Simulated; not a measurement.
# Cu2S4SnNa, r2SCAN: a self-consistent calculation at fixed positions

Program: an electronic-structure code (development build), plane waves with its own PAW datasets. The cell is a known structure type with other elements put in, at an estimated volume. It was generated, and needn't be a real material.

## Input

Lengths are in Å, energies in eV and positions fractional. Keys for the starting density, mixing and convergence are left out.

```yaml
crystal:
  lattice:
    - [5.506053, 0.0, 0.0]
    - [0.0, 5.506053, 0.0]
    - [0.0, 0.0, 5.506053]
  atoms:
    - { symbol: Cu, position: [0.0, 0.5, 0.5003] }
    - { symbol: Cu, position: [0.5, 0.0, 0.4997] }
    - { symbol: S, position: [0.2552, 0.2551, 0.2554] }
    - { symbol: S, position: [0.2551, 0.7448, 0.7446] }
    - { symbol: S, position: [0.7448, 0.7449, 0.2554] }
    - { symbol: S, position: [0.7449, 0.2552, 0.7446] }
    - { symbol: Sn, position: [0.0, 0.0, 0.0] }
    - { symbol: Na, position: [0.5, 0.5, 0.0] }
kpoints:
  mp_grid: { grid: [3, 3, 3], shift: [0.0, 0.0, 0.0] }
magnetization:
  spin_polarized: false
scf:
  occupations: { method: fermi_dirac }
  lower_state_search: "off"
hamiltonian:
  pseudopotentials: { kind: paw }
  xc: r2scan
basis:
  ecutwfc: 500
```

## Result

- Free energy: -24416.5451 eV per cell, -3052.0681 eV per atom (its zero depends on the PAW datasets)
- Energy extrapolated to zero smearing: -24416.4602 eV per cell
- Valence electrons: 85
- k-points at the start of the run: 6
- Spin: not polarised

Electrons near each atom are the smooth valence density's integral over a sphere (radii in Å: Cu 1.40, S 1.32, Sn 1.40, Na 1.40). The spheres may overlap, only waves up to 11 Å⁻¹ are summed, and the values aren't ionic charges.

| Atom | Electrons |
|---|---|
| Cu 1 | 18.50 |
| Cu 2 | 18.50 |
| S 3 | 5.41 |
| S 4 | 5.41 |
| S 5 | 5.41 |
| S 6 | 5.41 |
| Sn 7 | 12.30 |
| Na 8 | 8.87 |

Long-wave Fourier components of the smooth valence density, as its integral over the cell times exp(-iG·r), in electrons:

| h k l | d, Å | Re | Im |
|---|---|---|---|
| 0 0 1 | 5.506 | -15.9 | 0.00 |
| 0 1 0 | 5.506 | 2.84 | 0.00 |
| 1 0 0 | 5.506 | 2.84 | 0.00 |
| 0 1 1 | 3.893 | 2.23 | -0.07 |
| 0 1 -1 | 3.893 | 2.23 | 0.07 |
| 1 0 1 | 3.893 | 2.23 | 0.07 |
| 1 0 -1 | 3.893 | 2.23 | -0.07 |
| 1 1 0 | 3.893 | -15.0 | 0.00 |
| 1 -1 0 | 3.893 | -15.0 | 0.00 |
| 1 1 1 | 3.179 | 45.1 | 11.6 |
| 1 1 -1 | 3.179 | 45.1 | -11.6 |
| 1 -1 1 | 3.179 | 45.1 | -11.6 |
| 1 -1 -1 | 3.179 | 45.1 | 11.6 |
| 0 0 2 | 2.753 | 33.0 | 0.00 |

This state isn't known to be the ground state.
